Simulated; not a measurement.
# F12Cd2Pt2, PBEsol: a self-consistent calculation at fixed positions

Program: an electronic-structure code (development build), plane waves with its own PAW datasets. The cell is a slab in vacuum. It was generated, and needn't be a real material.

## Input

Lengths are in Å, energies in eV and positions fractional. Keys for the starting density, mixing and convergence are left out.

```yaml
crystal:
  lattice:
    - [5.233441, 0.0, 0.0]
    - [-2.84126, -5.020785, 0.0]
    - [0.0, 0.0, 24.77852467]
  atoms:
    - { symbol: F, position: [0.940429, 0.987694, 0.46117345] }
    - { symbol: F, position: [0.512377, 0.192688, 0.6275681] }
    - { symbol: F, position: [0.892982, 0.800594, 0.34303899] }
    - { symbol: F, position: [0.464026, 0.038744, 0.51413747] }
    - { symbol: F, position: [0.465527, 0.894278, 0.40285212] }
    - { symbol: F, position: [0.03333, 0.129692, 0.57610073] }
    - { symbol: F, position: [0.494593, 0.346085, 0.43156179] }
    - { symbol: F, position: [0.100027, 0.594897, 0.60583008] }
    - { symbol: F, position: [0.942091, 0.268106, 0.38551957] }
    - { symbol: F, position: [0.543594, 0.529479, 0.55665959] }
    - { symbol: F, position: [0.969243, 0.429472, 0.48917772] }
    - { symbol: F, position: [0.573857, 0.679758, 0.65696101] }
    - { symbol: Cd, position: [0.415336, 0.546088, 0.36189587] }
    - { symbol: Cd, position: [0.005894, 0.767899, 0.53203904] }
    - { symbol: Pt, position: [0.712222, 0.150544, 0.44729039] }
    - { symbol: Pt, position: [0.311113, 0.398832, 0.61942517] }
kpoints:
  mp_grid: { grid: [4, 4, 1], shift: [0.0, 0.5, 0.0] }
magnetization:
  spin_polarized: false
scf:
  occupations: { method: fermi_dirac, width: 0.0109 }
  lower_state_search: "off"
hamiltonian:
  pseudopotentials: { kind: paw }
  xc: pbesol
efield:
  axis: 3
  dipole_correction: true
basis:
  ecutwfc: 420
```

## Result

- Free energy: -50728.7676 eV per cell, -3170.5480 eV per atom (its zero depends on the PAW datasets)
- Energy extrapolated to zero smearing: -50728.7672 eV per cell
- Valence electrons: 160
- k-points at the start of the run: 8
- Spin: not polarised

Electrons near each atom are the smooth valence density's integral over a sphere (radii in Å: F 0.96, Cd 1.40, Pt 1.40). The spheres may overlap, only waves up to 11 Å⁻¹ are summed, and the values aren't ionic charges.

| Atom | Electrons |
|---|---|
| F 1 | 6.72 |
| F 2 | 6.63 |
| F 3 | 6.58 |
| F 4 | 6.68 |
| F 5 | 6.84 |
| F 6 | 6.76 |
| F 7 | 6.68 |
| F 8 | 6.68 |
| F 9 | 6.74 |
| F 10 | 6.69 |
| F 11 | 6.80 |
| F 12 | 6.77 |
| Cd 13 | 18.48 |
| Cd 14 | 18.61 |
| Pt 15 | 18.22 |
| Pt 16 | 17.80 |

Long-wave Fourier components of the smooth valence density, as its integral over the cell times exp(-iG·r), in electrons:

| h k l | d, Å | Re | Im |
|---|---|---|---|
| 0 0 1 | 24.779 | -131 | -2.86 |
| 0 0 2 | 12.389 | 62.3 | 2.65 |
| 0 0 3 | 8.259 | 4.50 | 0.57 |
| 0 0 4 | 6.195 | -35.3 | -3.66 |
| 0 1 0 | 5.021 | -15.3 | -4.01 |
| 0 0 5 | 4.956 | 25.6 | 3.41 |
| 0 1 1 | 4.921 | 9.42 | 0.40 |
| 0 1 -1 | 4.921 | 4.54 | 11.0 |
| 1 -1 0 | 4.725 | 13.7 | 9.76 |
| 0 1 2 | 4.653 | 12.8 | 2.54 |
| 0 1 -2 | 4.653 | 10.8 | -17.5 |
| 1 -1 1 | 4.641 | 4.47 | 1.01 |
| 1 -1 -1 | 4.641 | -14.4 | -7.71 |
| 1 0 0 | 4.555 | -8.49 | -1.23 |

This state isn't known to be the ground state.
